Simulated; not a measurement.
# O6Tl6F2C2, a composed functional: a self-consistent calculation at fixed positions

Program: an electronic-structure code (development build), plane waves with its own PAW datasets. The cell is strained, with displaced atoms. It was generated, and needn't be a real material.

## Input

Lengths are in Å, energies in eV and positions fractional. Keys for the starting density, mixing and convergence are left out.

```yaml
crystal:
  lattice:
    - [3.923834, 6.59225, 0.007405]
    - [-3.770205, 6.56409, -0.007342]
    - [0.011918, -6.6e-05, 6.232629]
  atoms:
    - { symbol: O, position: [0.682639, 0.506244, 0.243657] }
    - { symbol: O, position: [0.321705, 0.502758, 0.751069] }
    - { symbol: O, position: [0.809788, 0.181074, 0.249306] }
    - { symbol: O, position: [0.189044, 0.825558, 0.750678] }
    - { symbol: O, position: [0.014698, 0.303896, 0.25677] }
    - { symbol: O, position: [0.98289, 0.695489, 0.750785] }
    - { symbol: Tl, position: [0.255979, 0.905986, 0.250672] }
    - { symbol: Tl, position: [0.748993, 0.092312, 0.743346] }
    - { symbol: Tl, position: [0.842981, 0.749377, 0.250798] }
    - { symbol: Tl, position: [0.161505, 0.251948, 0.741008] }
    - { symbol: F, position: [0.498436, 0.997311, 0.995365] }
    - { symbol: F, position: [0.496913, 0.001786, 0.49984] }
    - { symbol: C, position: [0.832968, 0.32667, 0.245383] }
    - { symbol: C, position: [0.169532, 0.676256, 0.746754] }
    - { symbol: Tl, position: [0.41038, 0.340099, 0.246526] }
    - { symbol: Tl, position: [0.593719, 0.660793, 0.742583] }
kpoints:
  mp_grid: { grid: [3, 3, 3], shift: [0.0, 0.5, 0.5] }
magnetization:
  spin_polarized: false
scf:
  occupations: { method: fermi_dirac }
  lower_state_search: "off"
hamiltonian:
  pseudopotentials: { kind: paw }
  xc:
    exchange: { pbe: { weight: 1.0, kappa: 1.172, mu: 0.1554 } }
    correlation: pbe
basis:
  ecutwfc: 420
```

## Result

- Free energy: -73520.9291 eV per cell, -4595.0581 eV per atom (its zero depends on the PAW datasets)
- Energy extrapolated to zero smearing: -73520.9291 eV per cell
- Valence electrons: 136
- k-points at the start of the run: 14
- Spin: not polarised

Electrons near each atom are the smooth valence density's integral over a sphere (radii in Å: O 0.95, Tl 1.40, F 0.96, C 1.06). The spheres may overlap, only waves up to 11 Å⁻¹ are summed, and the values aren't ionic charges.

| Atom | Electrons |
|---|---|
| O 1 | 5.92 |
| O 2 | 5.95 |
| O 3 | 6.05 |
| O 4 | 6.03 |
| O 5 | 5.86 |
| O 6 | 5.79 |
| Tl 7 | 11.11 |
| Tl 8 | 11.11 |
| Tl 9 | 11.11 |
| Tl 10 | 11.11 |
| F 11 | 6.62 |
| F 12 | 6.62 |
| C 13 | 6.27 |
| C 14 | 6.15 |
| Tl 15 | 11.11 |
| Tl 16 | 11.11 |

Long-wave Fourier components of the smooth valence density, as its integral over the cell times exp(-iG·r), in electrons:

| h k l | d, Å | Re | Im |
|---|---|---|---|
| 1 0 0 | 6.686 | -6.48 | 0.03 |
| 0 1 0 | 6.597 | 6.59 | 0.42 |
| 1 1 0 | 6.578 | -5.74 | -0.53 |
| 0 0 1 | 6.233 | -1.31 | 0.17 |
| 1 0 1 | 4.566 | 9.78 | -0.05 |
| 1 0 -1 | 4.551 | -10.6 | 0.18 |
| 0 1 -1 | 4.538 | 10.8 | 0.03 |
| 1 1 -1 | 4.524 | 10.8 | 0.55 |
| 1 1 1 | 4.524 | -9.81 | 0.32 |
| 0 1 1 | 4.523 | -11.6 | 0.86 |
| 1 -1 0 | 3.847 | -1.88 | -0.37 |
| 2 1 0 | 3.835 | 0.90 | 0.39 |
| 1 2 0 | 3.785 | -2.25 | -0.23 |
| 2 0 0 | 3.343 | -9.75 | 1.12 |

This state isn't known to be the ground state.
